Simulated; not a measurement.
# Cd6Ge2, a composed functional: a self-consistent calculation at fixed positions

Program: an electronic-structure code (development build), plane waves with its own PAW datasets. The cell is a known structure type with other elements put in, at an estimated volume. It was generated, and needn't be a real material.

## Input

Lengths are in Å, energies in eV and positions fractional. Keys for the starting density, mixing and convergence are left out.

```yaml
crystal:
  lattice:
    - [5.504549, 0.0, 0.0]
    - [0.0, 5.504549, 0.0]
    - [0.0, 0.0, 5.504549]
  atoms:
    - { symbol: Cd, position: [0.25, 0.0, 0.5] }
    - { symbol: Cd, position: [0.5, 0.75, 0.0] }
    - { symbol: Cd, position: [0.75, 0.0, 0.5] }
    - { symbol: Cd, position: [0.5, 0.25, 0.0] }
    - { symbol: Cd, position: [0.0, 0.5, 0.75] }
    - { symbol: Cd, position: [0.0, 0.5, 0.25] }
    - { symbol: Ge, position: [0.0, 0.0, 0.0] }
    - { symbol: Ge, position: [0.5, 0.5, 0.5] }
kpoints:
  mp_grid: { grid: [3, 3, 3], shift: [0.5, 0.5, 0.5] }
magnetization:
  spin_polarized: false
scf:
  occupations: { method: fermi_dirac }
  lower_state_search: "off"
hamiltonian:
  pseudopotentials: { kind: paw }
  xc: { exchange: { rpbe: 0.65, rpw86: 0.35 }, correlation: pbe }
basis:
  ecutwfc: 420
```

## Result

- Free energy: -58275.2883 eV per cell, -7284.4110 eV per atom (its zero depends on the PAW datasets)
- Energy extrapolated to zero smearing: -58275.2140 eV per cell
- Valence electrons: 148
- k-points at the start of the run: 4
- Spin: not polarised

Electrons near each atom are the smooth valence density's integral over a sphere (radii in Å: Cd 1.40, Ge 1.40). The spheres may overlap, only waves up to 11 Å⁻¹ are summed, and the values aren't ionic charges.

| Atom | Electrons |
|---|---|
| Cd 1 | 18.75 |
| Cd 2 | 18.75 |
| Cd 3 | 18.75 |
| Cd 4 | 18.75 |
| Cd 5 | 18.75 |
| Cd 6 | 18.75 |
| Ge 7 | 12.71 |
| Ge 8 | 12.71 |

Long-wave Fourier components of the smooth valence density, as its integral over the cell times exp(-iG·r), in electrons:

| h k l | d, Å | Re | Im |
|---|---|---|---|
| 0 1 1 | 3.892 | -9.15 | 0.00 |
| 0 1 -1 | 3.892 | -9.15 | 0.00 |
| 1 0 1 | 3.892 | -9.15 | 0.00 |
| 1 0 -1 | 3.892 | -9.15 | 0.00 |
| 1 1 0 | 3.892 | -9.15 | 0.00 |
| 1 -1 0 | 3.892 | -9.15 | 0.00 |
| 0 0 2 | 2.752 | 43.7 | 0.00 |
| 0 2 0 | 2.752 | 43.7 | 0.00 |
| 2 0 0 | 2.752 | 43.7 | 0.00 |
| 0 1 2 | 2.462 | 46.0 | 0.00 |
| 0 1 -2 | 2.462 | 46.0 | 0.00 |
| 0 2 1 | 2.462 | -46.0 | 0.00 |
| 0 2 -1 | 2.462 | -46.0 | 0.00 |
| 1 0 2 | 2.462 | -46.0 | 0.00 |

This state isn't known to be the ground state.
